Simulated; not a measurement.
# Mg4Se6Hf2, a composed functional: a self-consistent calculation at fixed positions

Program: an electronic-structure code (development build), plane waves with its own PAW datasets. The cell is a known structure type with other elements put in, at an estimated volume. It was generated, and needn't be a real material.

## Input

Lengths are in Å, energies in eV and positions fractional. Keys for the starting density, mixing and convergence are left out.

```yaml
crystal:
  lattice:
    - [0.0, 3.922371, 0.0]
    - [9.766258, -1.961185, 0.0]
    - [0.870207, 0.0, -6.927261]
  atoms:
    - { symbol: Mg, position: [0.95292, 0.90584, 0.15249] }
    - { symbol: Mg, position: [0.04708, 0.09416, 0.84751] }
    - { symbol: Se, position: [0.41779, 0.83558, 0.36739] }
    - { symbol: Se, position: [0.58221, 0.16442, 0.63261] }
    - { symbol: Se, position: [0.24833, 0.49666, 0.78522] }
    - { symbol: Se, position: [0.75167, 0.50334, 0.21478] }
    - { symbol: Mg, position: [0.28786, 0.57572, 0.42929] }
    - { symbol: Mg, position: [0.71214, 0.42428, 0.57071] }
    - { symbol: Se, position: [0.91672, 0.83344, 0.82037] }
    - { symbol: Se, position: [0.08328, 0.16656, 0.17963] }
    - { symbol: Hf, position: [0.35375, 0.7075, 0.05456] }
    - { symbol: Hf, position: [0.64625, 0.2925, 0.94544] }
kpoints:
  mp_grid: { grid: [5, 2, 3], shift: [0.0, 0.5, 0.5] }
magnetization:
  spin_polarized: false
scf:
  occupations: { method: fermi_dirac }
  lower_state_search: "off"
hamiltonian:
  pseudopotentials: { kind: paw }
  xc:
    exchange: { pbe: { weight: 1.0, kappa: 0.805, mu: 0.1823 } }
    correlation: { pbe: { weight: 1.0, beta: 0.0339 } }
basis:
  ecutwfc: 420
```

## Result

- Free energy: -71850.1806 eV per cell, -5987.5151 eV per atom (its zero depends on the PAW datasets)
- Energy extrapolated to zero smearing: -71850.0663 eV per cell
- Valence electrons: 188
- k-points at the start of the run: 15
- Spin: not polarised

Electrons near each atom are the smooth valence density's integral over a sphere (radii in Å: Mg 1.40, Se 1.40, Hf 1.40). The spheres may overlap, only waves up to 11 Å⁻¹ are summed, and the values aren't ionic charges.

| Atom | Electrons |
|---|---|
| Mg 1 | 9.37 |
| Mg 2 | 9.37 |
| Se 3 | 15.19 |
| Se 4 | 15.19 |
| Se 5 | 15.17 |
| Se 6 | 15.17 |
| Mg 7 | 9.38 |
| Mg 8 | 9.38 |
| Se 9 | 15.13 |
| Se 10 | 15.13 |
| Hf 11 | 24.03 |
| Hf 12 | 24.03 |

Long-wave Fourier components of the smooth valence density, as its integral over the cell times exp(-iG·r), in electrons:

| h k l | d, Å | Re | Im |
|---|---|---|---|
| 0 1 0 | 9.690 | -13.7 | 0.00 |
| 0 0 1 | 6.927 | 37.9 | 0.00 |
| 0 1 1 | 6.000 | 24.2 | 0.00 |
| 0 1 -1 | 5.330 | -21.1 | 0.00 |
| 0 2 0 | 4.845 | -20.9 | 0.00 |
| 0 2 1 | 4.225 | -35.3 | 0.00 |
| 1 0 0 | 3.844 | -12.8 | 0.00 |
| 1 -1 0 | 3.844 | -12.8 | 0.00 |
| 0 2 -1 | 3.756 | -24.0 | 0.00 |
| 0 0 2 | 3.464 | -5.27 | 0.00 |
| 0 1 2 | 3.399 | -17.7 | 0.00 |
| 1 0 1 | 3.397 | 3.51 | 0.00 |
| 1 -1 -1 | 3.397 | 3.51 | 0.00 |
| 1 1 0 | 3.353 | 52.4 | 0.00 |

This state isn't known to be the ground state.
